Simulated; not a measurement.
# Cs4Y2Cl18Na2In2Sn, r2SCAN: a self-consistent calculation at fixed positions

Program: an electronic-structure code (development build), plane waves with its own PAW datasets. The cell is a stack of two films. It was generated, and needn't be a real material.

## Input

Lengths are in Å, energies in eV and positions fractional. Keys for the starting density, mixing and convergence are left out.

```yaml
crystal:
  lattice:
    - [7.039812, 0.088013, 0.190236]
    - [3.443685, -6.391884, -0.168024]
    - [0.519083, 0.829094, 19.119338]
  atoms:
    - { symbol: Cs, position: [0.10191, 0.0596, 0.136307] }
    - { symbol: Cs, position: [0.456541, 0.385756, 0.485803] }
    - { symbol: Cs, position: [0.768704, 0.733187, 0.307536] }
    - { symbol: Cs, position: [0.108933, 0.072031, 0.662201] }
    - { symbol: "Y", position: [0.789156, 0.735661, 0.045356] }
    - { symbol: "Y", position: [0.105134, 0.047049, 0.393188] }
    - { symbol: Cl, position: [0.626995, 0.041588, 0.123283] }
    - { symbol: Cl, position: [0.960009, 0.353742, 0.477341] }
    - { symbol: Cl, position: [0.252542, 0.232537, 0.313148] }
    - { symbol: Cl, position: [0.600222, 0.570702, 0.662527] }
    - { symbol: Cl, position: [0.287894, 0.735235, 0.314035] }
    - { symbol: Cl, position: [0.633733, 0.018017, 0.662929] }
    - { symbol: Cl, position: [0.613617, 0.556188, 0.129227] }
    - { symbol: Cl, position: [0.956669, 0.895491, 0.483828] }
    - { symbol: Cl, position: [0.099969, 0.557869, 0.126797] }
    - { symbol: Cl, position: [0.438015, 0.898354, 0.475642] }
    - { symbol: Cl, position: [0.774268, 0.208499, 0.301631] }
    - { symbol: Cl, position: [0.126492, 0.541191, 0.655144] }
    - { symbol: Na, position: [0.423319, 0.388737, 0.217895] }
    - { symbol: Na, position: [0.780558, 0.726364, 0.571092] }
    - { symbol: In, position: [0.994448, 0.994729, 0.810026] }
    - { symbol: In, position: [0.659297, 0.649357, 0.934293] }
    - { symbol: Sn, position: [0.642711, 0.64851, 0.752017] }
    - { symbol: Cl, position: [0.144701, 0.164864, 0.934838] }
    - { symbol: Cl, position: [0.965186, 0.499, 0.806315] }
    - { symbol: Cl, position: [0.472355, 0.502705, 0.807952] }
    - { symbol: Cl, position: [0.636945, 0.157301, 0.938384] }
    - { symbol: Cl, position: [0.462968, 0.999156, 0.813101] }
    - { symbol: Cl, position: [0.160244, 0.648641, 0.938354] }
kpoints:
  mp_grid: { grid: [3, 3, 1], shift: [0.0, 0.0, 0.5] }
magnetization:
  spin_polarized: false
scf:
  occupations: { method: fermi_dirac }
  lower_state_search: "off"
hamiltonian:
  pseudopotentials: { kind: paw }
  xc: r2scan
basis:
  ecutwfc: 500
```

## Result

- Free energy: -70251.4317 eV per cell, -2422.4632 eV per atom (its zero depends on the PAW datasets)
- Energy extrapolated to zero smearing: -70251.4311 eV per cell
- Valence electrons: 242
- k-points at the start of the run: 5
- Spin: not polarised

Electrons near each atom are the smooth valence density's integral over a sphere (radii in Å: Cs 1.40, Y 1.40, Cl 1.28, Na 1.40, In 1.40, Sn 1.40). The spheres may overlap, only waves up to 11 Å⁻¹ are summed, and the values aren't ionic charges.

| Atom | Electrons |
|---|---|
| Cs 1 | 6.68 |
| Cs 2 | 6.68 |
| Cs 3 | 6.68 |
| Cs 4 | 6.70 |
| Y 5 | 8.91 |
| Y 6 | 8.97 |
| Cl 7 | 6.32 |
| Cl 8 | 6.31 |
| Cl 9 | 6.29 |
| Cl 10 | 6.80 |
| Cl 11 | 6.33 |
| Cl 12 | 6.24 |
| Cl 13 | 6.23 |
| Cl 14 | 6.29 |
| Cl 15 | 6.25 |
| Cl 16 | 6.25 |
| Cl 17 | 6.24 |
| Cl 18 | 6.21 |
| Na 19 | 8.26 |
| Na 20 | 8.35 |
| In 21 | 11.22 |
| In 22 | 11.30 |
| Sn 23 | 13.11 |
| Cl 24 | 6.14 |
| Cl 25 | 6.21 |
| Cl 26 | 6.32 |
| Cl 27 | 6.13 |
| Cl 28 | 6.16 |
| Cl 29 | 6.15 |

Long-wave Fourier components of the smooth valence density, as its integral over the cell times exp(-iG·r), in electrons:

| h k l | d, Å | Re | Im |
|---|---|---|---|
| 0 0 1 | 19.050 | 3.62 | 16.1 |
| 0 0 2 | 9.525 | -12.8 | 12.0 |
| 0 1 0 | 6.417 | -1.75 | 21.9 |
| 0 0 3 | 6.350 | -7.86 | -8.08 |
| 0 1 -1 | 6.240 | 8.94 | 10.7 |
| 1 0 0 | 6.221 | 0.28 | 19.5 |
| 1 1 0 | 6.113 | -8.30 | -16.9 |
| 1 0 1 | 6.072 | -23.2 | 8.31 |
| 0 1 1 | 5.934 | -28.3 | 2.40 |
| 1 1 1 | 5.831 | 10.9 | -2.36 |
| 1 1 -1 | 5.810 | -20.8 | 11.1 |
| 1 0 -1 | 5.768 | 9.94 | 11.6 |
| 0 1 -2 | 5.540 | -2.06 | -6.08 |
| 1 0 2 | 5.429 | 23.6 | 12.1 |

This state isn't known to be the ground state.
